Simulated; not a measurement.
# Te4Au4Rb4, PBE: a self-consistent calculation at fixed positions

Program: an electronic-structure code (development build), plane waves with its own PAW datasets. The cell is strained, with displaced atoms. It was generated, and needn't be a real material.

## Input

Lengths are in Å, energies in eV and positions fractional. Keys for the starting density, mixing and convergence are left out.

```yaml
crystal:
  lattice:
    - [5.811646, 5.020983, -0.055589]
    - [-5.820794, 5.031677, 0.065928]
    - [-0.073747, 0.007334, 7.129225]
  atoms:
    - { symbol: Te, position: [0.619435, 0.365739, 0.289292] }
    - { symbol: Te, position: [0.138138, 0.894083, 0.305409] }
    - { symbol: Te, position: [0.886033, 0.134453, 0.709603] }
    - { symbol: Te, position: [0.377956, 0.641847, 0.718258] }
    - { symbol: Au, position: [0.009746, 0.000764, 0.010377] }
    - { symbol: Au, position: [0.49631, 0.515493, 0.992018] }
    - { symbol: Au, position: [0.731289, 0.256868, 0.005592] }
    - { symbol: Au, position: [0.245191, 0.743894, 8.7e-05] }
    - { symbol: Rb, position: [0.405079, 0.129835, 0.689609] }
    - { symbol: Rb, position: [0.868178, 0.632246, 0.691892] }
    - { symbol: Rb, position: [0.133509, 0.381196, 0.291937] }
    - { symbol: Rb, position: [0.629029, 0.86867, 0.295408] }
kpoints:
  mp_grid: { grid: [3, 3, 3], shift: [0.0, 0.0, 0.5] }
magnetization:
  spin_polarized: false
scf:
  occupations: { method: fermi_dirac }
  lower_state_search: "off"
hamiltonian:
  pseudopotentials: { kind: paw }
  xc: pbe
basis:
  ecutwfc: 420
```

## Result

- Free energy: -93593.5410 eV per cell, -7799.4617 eV per atom (its zero depends on the PAW datasets)
- Energy extrapolated to zero smearing: -93593.5402 eV per cell
- Valence electrons: 176
- k-points at the start of the run: 14
- Spin: not polarised

Electrons near each atom are the smooth valence density's integral over a sphere (radii in Å: Te 1.40, Au 1.40, Rb 1.40). The spheres may overlap, only waves up to 11 Å⁻¹ are summed, and the values aren't ionic charges.

| Atom | Electrons |
|---|---|
| Te 1 | 14.32 |
| Te 2 | 14.25 |
| Te 3 | 14.19 |
| Te 4 | 14.40 |
| Au 5 | 17.96 |
| Au 6 | 18.06 |
| Au 7 | 17.98 |
| Au 8 | 17.98 |
| Rb 9 | 7.46 |
| Rb 10 | 7.46 |
| Rb 11 | 7.46 |
| Rb 12 | 7.46 |

Long-wave Fourier components of the smooth valence density, as the integral over the cell of the density times exp(-iG·r), in electrons:

| h k l | d, Å | Re | Im |
|---|---|---|---|
| 0 1 0 | 7.612 | 0.65 | 0.65 |
| 1 0 0 | 7.599 | -3.59 | -2.11 |
| 0 0 1 | 7.128 | 44.8 | -0.80 |
| 1 -1 0 | 5.815 | -0.73 | -1.40 |
| 0 1 1 | 5.243 | -6.08 | -0.88 |
| 1 0 -1 | 5.230 | -1.12 | -0.10 |
| 1 0 1 | 5.168 | -2.96 | -1.93 |
| 0 1 -1 | 5.164 | -0.49 | 3.67 |
| 1 1 0 | 5.026 | 88.7 | -2.67 |
| 1 -1 -1 | 4.553 | 25.4 | 3.14 |
| 1 -1 1 | 4.461 | -24.9 | -0.19 |
| 1 1 1 | 4.112 | 54.0 | 0.90 |
| 1 1 -1 | 4.104 | 51.9 | 0.40 |
| 0 2 0 | 3.806 | -3.32 | -2.75 |

This state isn't known to be the ground state.
